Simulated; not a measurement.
# Ni4Gd2, r2SCAN: a self-consistent calculation at fixed positions

Program: an electronic-structure code (development build), plane waves with its own PAW datasets. The cell is a known structure type with other elements put in, at an estimated volume. It was generated, and needn't be a real material.

## Input

Lengths are in Å, energies in eV and positions fractional. Keys for the starting density, mixing and convergence are left out.

```yaml
crystal:
  lattice:
    - [0.0, 3.65884, 3.65884]
    - [3.65884, 0.0, 3.65884]
    - [3.65884, 3.65884, 0.0]
  atoms:
    - { symbol: Ni, position: [0.625, 0.625, 0.625] }
    - { symbol: Ni, position: [0.125, 0.625, 0.625] }
    - { symbol: Ni, position: [0.625, 0.625, 0.125] }
    - { symbol: Ni, position: [0.625, 0.125, 0.625] }
    - { symbol: Gd, position: [0.0, 0.0, 0.0] }
    - { symbol: Gd, position: [0.25, 0.25, 0.25] }
kpoints:
  mp_grid: { grid: [4, 4, 4], shift: [0.0, 0.0, 0.0] }
magnetization:
  spin_polarized: false
scf:
  occupations: { method: fermi_dirac }
  lower_state_search: standard
hamiltonian:
  pseudopotentials: { kind: paw }
  xc: r2scan
basis:
  ecutwfc: 500
```

## Result

- Free energy: -42059.4014 eV per cell, -7009.9002 eV per atom (its zero depends on the PAW datasets)
- Energy extrapolated to zero smearing: -42059.2000 eV per cell
- Valence electrons: 108
- k-points at the start of the run: 36 (the crystal's symmetry wasn't imposed)
- Spin: not polarised

Electrons near each atom are the smooth valence density's integral over a sphere (radii in Å: Ni 1.38, Gd 1.40). The spheres may overlap, only waves up to 11 Å⁻¹ are summed, and the values aren't ionic charges.

| Atom | Electrons |
|---|---|
| Ni 1 | 17.66 |
| Ni 2 | 17.66 |
| Ni 3 | 17.66 |
| Ni 4 | 17.66 |
| Gd 5 | 15.99 |
| Gd 6 | 15.99 |

Long-wave Fourier components of the smooth valence density, as its integral over the cell times exp(-iG·r), in electrons:

| h k l | d, Å | Re | Im |
|---|---|---|---|
| 0 0 1 | 4.225 | -8.68 | 8.68 |
| 0 1 0 | 4.225 | -8.68 | 8.68 |
| 1 0 0 | 4.225 | -8.68 | 8.68 |
| 1 1 1 | 4.225 | -8.68 | -8.68 |
| 0 1 -1 | 2.587 | 18.3 | 0.00 |
| 1 0 -1 | 2.587 | 18.3 | 0.00 |
| 1 1 2 | 2.587 | 18.3 | 0.00 |
| 1 2 1 | 2.587 | 18.3 | 0.00 |
| 1 -1 0 | 2.587 | 18.3 | 0.00 |
| 2 1 1 | 2.587 | 18.3 | 0.00 |
| 0 1 2 | 2.206 | 23.6 | 23.6 |
| 0 2 1 | 2.206 | 23.6 | 23.6 |
| 1 0 2 | 2.206 | 23.6 | 23.6 |
| 1 1 -1 | 2.206 | 23.6 | -23.6 |

This state isn't known to be the ground state.
